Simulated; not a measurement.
# Li3Sn2Ag2, r2SCAN: a self-consistent calculation at fixed positions

Program: an electronic-structure code (development build), plane waves with its own PAW datasets. The cell is a crystal's, with a point defect. It was generated, and needn't be a real material.

## Input

Lengths are in Å, energies in eV and positions fractional. Keys for the starting density, mixing and convergence are left out.

```yaml
crystal:
  lattice:
    - [-3.334575, 0.003261, 3.323694]
    - [3.351626, 0.014488, 3.340745]
    - [0.011227, 6.643997, 0.017748]
  atoms:
    - { symbol: Li, position: [0.525419, 0.005884, 0.769946] }
    - { symbol: Li, position: [0.062401, 0.507941, 0.717944] }
    - { symbol: Li, position: [0.459999, 0.970643, 0.263272] }
    - { symbol: Sn, position: [0.977406, 0.014417, 0.51596] }
    - { symbol: Sn, position: [0.465212, 0.437723, 0.987484] }
    - { symbol: Ag, position: [0.991517, 0.122867, 0.936162] }
    - { symbol: Ag, position: [0.473787, 0.512319, 0.461322] }
kpoints:
  mp_grid: { grid: [4, 4, 3], shift: [0.5, 0.0, 0.5] }
magnetization:
  spin_polarized: false
scf:
  occupations: { method: gaussian, width: 0.0444 }
  lower_state_search: "off"
hamiltonian:
  pseudopotentials: { kind: paw }
  xc: r2scan
basis:
  ecutwfc: 500
```

## Result

- Free energy: -27900.4493 eV per cell, -3985.7785 eV per atom (its zero depends on the PAW datasets)
- Energy extrapolated to zero smearing: -27900.4476 eV per cell
- Valence electrons: 75
- k-points at the start of the run: 24
- Spin: not polarised

Electrons near each atom are the smooth valence density's integral over a sphere (radii in Å: Li 1.40, Sn 1.40, Ag 1.40). The spheres may overlap, only waves up to 11 Å⁻¹ are summed, and the values aren't ionic charges.

| Atom | Electrons |
|---|---|
| Li 1 | 2.90 |
| Li 2 | 2.99 |
| Li 3 | 2.68 |
| Sn 4 | 12.19 |
| Sn 5 | 12.24 |
| Ag 6 | 18.12 |
| Ag 7 | 17.95 |

Long-wave Fourier components of the smooth valence density, as its integral over the cell times exp(-iG·r), in electrons:

| h k l | d, Å | Re | Im |
|---|---|---|---|
| 0 0 1 | 6.644 | -1.26 | 7.33 |
| 0 1 0 | 4.732 | -1.47 | -14.6 |
| 1 0 0 | 4.708 | -2.04 | -3.69 |
| 0 1 1 | 3.866 | 10.7 | -7.53 |
| 1 0 1 | 3.844 | 6.90 | 11.0 |
| 0 1 -1 | 3.843 | 0.59 | -19.3 |
| 1 0 -1 | 3.839 | 8.71 | -11.4 |
| 1 -1 0 | 3.343 | 34.0 | 14.6 |
| 1 1 0 | 3.332 | 34.3 | -1.83 |
| 0 0 2 | 3.322 | 33.1 | 15.8 |
| 1 -1 -1 | 2.990 | 0.30 | 2.07 |
| 1 1 1 | 2.985 | -3.49 | -4.26 |
| 1 -1 1 | 2.982 | -7.63 | 2.41 |
| 1 1 -1 | 2.972 | -5.84 | -4.83 |

This state isn't known to be the ground state.
